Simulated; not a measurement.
# Lu2CaZn2, PBE: a self-consistent calculation at fixed positions

Program: an electronic-structure code (development build), plane waves with its own PAW datasets. The cell is a known structure type with other elements put in, then strained and with its atoms displaced. It was generated, and needn't be a real material.

## Input

Lengths are in Å, energies in eV and positions fractional. Keys for the starting density, mixing and convergence are left out.

```yaml
crystal:
  lattice:
    - [4.206464, 0.001256, 0.011046]
    - [-2.102144, 3.641317, -0.004436]
    - [0.018605, 0.002113, 7.070691]
  atoms:
    - { symbol: Lu, position: [0.390956, 0.699609, 0.260267] }
    - { symbol: Lu, position: [0.643829, 0.326316, 0.74122] }
    - { symbol: Ca, position: [0.027007, 0.980224, 0.981185] }
    - { symbol: Zn, position: [0.295372, 0.635487, 0.647994] }
    - { symbol: Zn, position: [0.66646, 0.361762, 0.362117] }
kpoints:
  mp_grid: { grid: [5, 5, 3], shift: [0.5, 0.0, 0.0] }
magnetization:
  spin_polarized: false
scf:
  occupations: { method: fermi_dirac }
  lower_state_search: "off"
hamiltonian:
  pseudopotentials: { kind: paw }
  xc: pbe
basis:
  ecutwfc: 420
```

## Result

- Free energy: -37915.5226 eV per cell, -7583.1045 eV per atom (its zero depends on the PAW datasets)
- Energy extrapolated to zero smearing: -37915.4528 eV per cell
- Valence electrons: 84
- k-points at the start of the run: 38
- Spin: not polarised

Electrons near each atom are the smooth valence density's integral over a sphere (radii in Å: Lu 1.40, Ca 1.40, Zn 1.40). The spheres may overlap, only waves up to 11 Å⁻¹ are summed, and the values aren't ionic charges.

| Atom | Electrons |
|---|---|
| Lu 1 | 23.13 |
| Lu 2 | 23.23 |
| Ca 3 | 8.69 |
| Zn 4 | 11.65 |
| Zn 5 | 11.64 |

Long-wave Fourier components of the smooth valence density, as its integral over the cell times exp(-iG·r), in electrons:

| h k l | d, Å | Re | Im |
|---|---|---|---|
| 0 0 1 | 7.071 | -8.01 | 1.50 |
| 1 0 0 | 3.644 | -27.3 | 0.90 |
| 0 1 0 | 3.642 | -20.3 | 1.86 |
| 1 -1 0 | 3.642 | -16.5 | -2.42 |
| 0 0 2 | 3.535 | -35.1 | 2.08 |
| 1 0 1 | 3.245 | -1.05 | 3.94 |
| 1 -1 1 | 3.243 | 32.0 | -2.75 |
| 0 1 1 | 3.239 | 36.0 | -1.42 |
| 0 1 -1 | 3.237 | -8.56 | 3.21 |
| 1 0 -1 | 3.232 | 24.2 | -5.76 |
| 1 -1 -1 | 3.232 | -9.71 | 0.84 |
| 1 0 2 | 2.543 | 16.6 | -3.20 |
| 1 -1 2 | 2.542 | 27.9 | 0.17 |
| 0 1 2 | 2.538 | 26.2 | 0.19 |

This state isn't known to be the ground state.
